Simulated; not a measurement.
# Cl4C2Se2, PBE: a self-consistent calculation at fixed positions

Program: an electronic-structure code (development build), plane waves with its own PAW datasets. The cell is a known structure type with other elements put in, at an estimated volume. It was generated, and needn't be a real material.

## Input

Lengths are in Å, energies in eV and positions fractional. Keys for the starting density, mixing and convergence are left out.

```yaml
crystal:
  lattice:
    - [1.844113, 3.194095, 0.0]
    - [-1.844113, 3.194095, 0.0]
    - [0.0, 0.0, 12.868574]
  atoms:
    - { symbol: Cl, position: [0.33333, 0.33334, 0.099] }
    - { symbol: Cl, position: [0.66666, 0.66667, 0.599] }
    - { symbol: Cl, position: [0.33333, 0.33334, 0.401] }
    - { symbol: Cl, position: [0.66667, 0.66667, 0.901] }
    - { symbol: C, position: [0.0, 0.0, 0.0] }
    - { symbol: C, position: [0.0, 0.0, 0.5] }
    - { symbol: Se, position: [0.66667, 0.66666, 0.25] }
    - { symbol: Se, position: [0.33334, 0.33333, 0.75] }
kpoints:
  mp_grid: { grid: [6, 6, 2], shift: [0.0, 0.0, 0.5] }
magnetization:
  spin_polarized: false
scf:
  occupations: { method: fermi_dirac }
  lower_state_search: "off"
hamiltonian:
  pseudopotentials: { kind: paw }
  xc: pbe
basis:
  ecutwfc: 420
```

## Result

- Free energy: -15744.4714 eV per cell, -1968.0589 eV per atom (its zero depends on the PAW datasets)
- Energy extrapolated to zero smearing: -15744.3403 eV per cell
- Valence electrons: 68
- k-points at the start of the run: 7
- Spin: not polarised

Electrons near each atom are the smooth valence density's integral over a sphere (radii in Å: Cl 1.28, C 1.06, Se 1.40). The spheres may overlap, only waves up to 11 Å⁻¹ are summed, and the values aren't ionic charges.

| Atom | Electrons |
|---|---|
| Cl 1 | 6.03 |
| Cl 2 | 6.03 |
| Cl 3 | 6.03 |
| Cl 4 | 6.03 |
| C 5 | 2.96 |
| C 6 | 2.96 |
| Se 7 | 14.58 |
| Se 8 | 14.58 |

Long-wave Fourier components of the smooth valence density, as its integral over the cell times exp(-iG·r), in electrons:

| h k l | d, Å | Re | Im |
|---|---|---|---|
| 0 0 2 | 6.434 | -14.4 | 0.00 |
| 0 0 4 | 3.217 | 15.2 | 0.00 |
| 1 1 0 | 3.194 | -14.1 | 0.00 |
| 0 1 0 | 3.194 | -14.1 | 0.00 |
| 1 0 0 | 3.194 | -14.1 | 0.00 |
| 0 1 1 | 3.100 | 11.8 | 0.00 |
| 0 1 -1 | 3.100 | -11.8 | 0.00 |
| 1 0 1 | 3.100 | 11.8 | 0.00 |
| 1 0 -1 | 3.100 | -11.8 | 0.00 |
| 1 1 1 | 3.100 | -11.8 | 0.00 |
| 1 1 -1 | 3.100 | 11.8 | 0.00 |
| 1 1 2 | 2.861 | 12.3 | 0.00 |
| 1 1 -2 | 2.861 | 12.3 | 0.00 |
| 0 1 2 | 2.861 | 12.3 | 0.00 |

This state isn't known to be the ground state.
